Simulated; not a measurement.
# O6Ba2YRu, PBE: a self-consistent calculation at fixed positions

Program: an electronic-structure code (development build), plane waves with its own PAW datasets. The cell matches entry 1529601 of the Crystallography Open Database, at 1.011 times its volume per atom.

## Input

Lengths are in Å, energies in eV and positions fractional. Keys for the starting density, mixing and convergence are left out.

```yaml
crystal:
  lattice:
    - [0.0, 4.184643, 4.184643]
    - [4.184643, 0.0, 4.184643]
    - [4.184643, 4.184643, 0.0]
  atoms:
    - { symbol: O, position: [0.7343, 0.2657, 0.2657] }
    - { symbol: O, position: [0.2657, 0.7343, 0.2657] }
    - { symbol: O, position: [0.2657, 0.7343, 0.7343] }
    - { symbol: O, position: [0.7343, 0.2657, 0.7343] }
    - { symbol: O, position: [0.2657, 0.2657, 0.7343] }
    - { symbol: O, position: [0.7343, 0.7343, 0.2657] }
    - { symbol: Ba, position: [0.25, 0.25, 0.25] }
    - { symbol: Ba, position: [0.75, 0.75, 0.75] }
    - { symbol: "Y", position: [0.0, 0.0, 0.0] }
    - { symbol: Ru, position: [0.5, 0.5, 0.5] }
kpoints:
  mp_grid: { grid: [4, 4, 4], shift: [0.0, 0.0, 0.0] }
magnetization:
  spin_polarized: false
scf:
  occupations: { method: fermi_dirac, width: 0.063 }
  lower_state_search: "off"
hamiltonian:
  pseudopotentials: { kind: paw }
  xc: pbe
basis:
  ecutwfc: 420
```

## Result

- Free energy: -25040.4820 eV per cell, -2504.0482 eV per atom (its zero depends on the PAW datasets)
- Energy extrapolated to zero smearing: -25040.4283 eV per cell
- Valence electrons: 83
- k-points at the start of the run: 8
- Spin: not polarised

Electrons near each atom are the smooth valence density's integral over a sphere (radii in Å: O 0.95, Ba 1.40, Y 1.40, Ru 1.40). The spheres may overlap, only waves up to 11 Å⁻¹ are summed, and the values aren't ionic charges.

| Atom | Electrons |
|---|---|
| O 1 | 5.67 |
| O 2 | 5.67 |
| O 3 | 5.67 |
| O 4 | 5.67 |
| O 5 | 5.67 |
| O 6 | 5.67 |
| Ba 7 | 7.37 |
| Ba 8 | 7.37 |
| Y 9 | 9.22 |
| Ru 10 | 15.86 |

Long-wave Fourier components of the smooth valence density, as its integral over the cell times exp(-iG·r), in electrons:

| h k l | d, Å | Re | Im |
|---|---|---|---|
| 0 0 1 | 4.832 | -8.03 | 0.00 |
| 0 1 0 | 4.832 | -8.03 | 0.00 |
| 1 0 0 | 4.832 | -8.03 | 0.00 |
| 1 1 1 | 4.832 | -8.03 | 0.00 |
| 0 1 1 | 4.185 | 18.8 | 0.00 |
| 1 0 1 | 4.185 | 18.8 | 0.00 |
| 1 1 0 | 4.185 | 18.8 | 0.00 |
| 0 1 -1 | 2.959 | 12.5 | 0.00 |
| 1 0 -1 | 2.959 | 12.5 | 0.00 |
| 1 1 2 | 2.959 | 12.5 | 0.00 |
| 1 -1 0 | 2.959 | 12.5 | 0.00 |
| 1 2 1 | 2.959 | 12.5 | 0.00 |
| 2 1 1 | 2.959 | 12.5 | 0.00 |
| 0 1 2 | 2.523 | -2.90 | 0.00 |

This state isn't known to be the ground state.
